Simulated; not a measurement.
# Sn5Cu6Li3, r2SCAN: a self-consistent calculation at fixed positions

Program: an electronic-structure code (development build), plane waves with its own PAW datasets. The cell is a known structure type with other elements put in, at an estimated volume. It was generated, and needn't be a real material.

## Input

Lengths are in Å, energies in eV and positions fractional. Keys for the starting density, mixing and convergence are left out.

```yaml
crystal:
  lattice:
    - [-2.071687, 4.667346, 6.087864]
    - [4.143373, 0.0, 0.0]
    - [2.071687, 4.667346, -6.087864]
  atoms:
    - { symbol: Sn, position: [0.67812, 0.33069, 0.01674] }
    - { symbol: Sn, position: [0.98326, 0.33069, 0.32188] }
    - { symbol: Sn, position: [0.32188, 0.66931, 0.98326] }
    - { symbol: Sn, position: [0.01674, 0.66931, 0.67812] }
    - { symbol: Cu, position: [0.69303, 0.5, 0.69303] }
    - { symbol: Cu, position: [0.30697, 0.5, 0.30697] }
    - { symbol: Li, position: [0.30821, 0.30821, 0.69179] }
    - { symbol: Li, position: [0.69179, 0.69179, 0.30821] }
    - { symbol: Sn, position: [0.5, 0.0, 0.5] }
    - { symbol: Cu, position: [0.40492, 0.1217, 0.16152] }
    - { symbol: Cu, position: [0.83848, 0.1217, 0.59508] }
    - { symbol: Cu, position: [0.59508, 0.8783, 0.83848] }
    - { symbol: Cu, position: [0.16152, 0.8783, 0.40492] }
    - { symbol: Li, position: [0.0, 0.0, 0.0] }
kpoints:
  mp_grid: { grid: [3, 5, 3], shift: [0.5, 0.0, 0.5] }
magnetization:
  spin_polarized: false
scf:
  occupations: { method: gaussian, width: 0.1864 }
  lower_state_search: "off"
hamiltonian:
  pseudopotentials: { kind: paw }
  xc: r2scan
basis:
  ecutwfc: 500
```

## Result

- Free energy: -70596.6697 eV per cell, -5042.6193 eV per atom (its zero depends on the PAW datasets)
- Energy extrapolated to zero smearing: -70596.6460 eV per cell
- Valence electrons: 193
- k-points at the start of the run: 16
- Spin: not polarised

Electrons near each atom are the smooth valence density's integral over a sphere (radii in Å: Sn 1.40, Cu 1.40, Li 1.40). The spheres may overlap, only waves up to 11 Å⁻¹ are summed, and the values aren't ionic charges.

| Atom | Electrons |
|---|---|
| Sn 1 | 12.50 |
| Sn 2 | 12.50 |
| Sn 3 | 12.50 |
| Sn 4 | 12.50 |
| Cu 5 | 18.81 |
| Cu 6 | 18.81 |
| Li 7 | 2.60 |
| Li 8 | 2.60 |
| Sn 9 | 12.52 |
| Cu 10 | 18.88 |
| Cu 11 | 18.88 |
| Cu 12 | 18.88 |
| Cu 13 | 18.88 |
| Li 14 | 2.43 |

Long-wave Fourier components of the smooth valence density, as its integral over the cell times exp(-iG·r), in electrons:

| h k l | d, Å | Re | Im |
|---|---|---|---|
| 0 0 1 | 7.408 | -21.3 | 0.00 |
| 1 0 0 | 7.408 | -21.3 | 0.00 |
| 1 0 -1 | 6.088 | 23.7 | 0.00 |
| 1 0 1 | 4.667 | -84.3 | 0.00 |
| 0 1 0 | 3.922 | 5.54 | 0.00 |
| 1 -1 -1 | 3.922 | 5.54 | 0.00 |
| 0 1 1 | 3.787 | -27.9 | 0.00 |
| 1 -1 0 | 3.787 | -27.9 | 0.00 |
| 2 0 -1 | 3.722 | -28.4 | 0.00 |
| 1 0 -2 | 3.722 | -28.4 | 0.00 |
| 0 0 2 | 3.704 | -10.9 | 0.00 |
| 2 0 0 | 3.704 | -10.9 | 0.00 |
| 0 1 -1 | 3.216 | 11.0 | 0.00 |
| 1 1 0 | 3.216 | 11.0 | 0.00 |

This state isn't known to be the ground state.
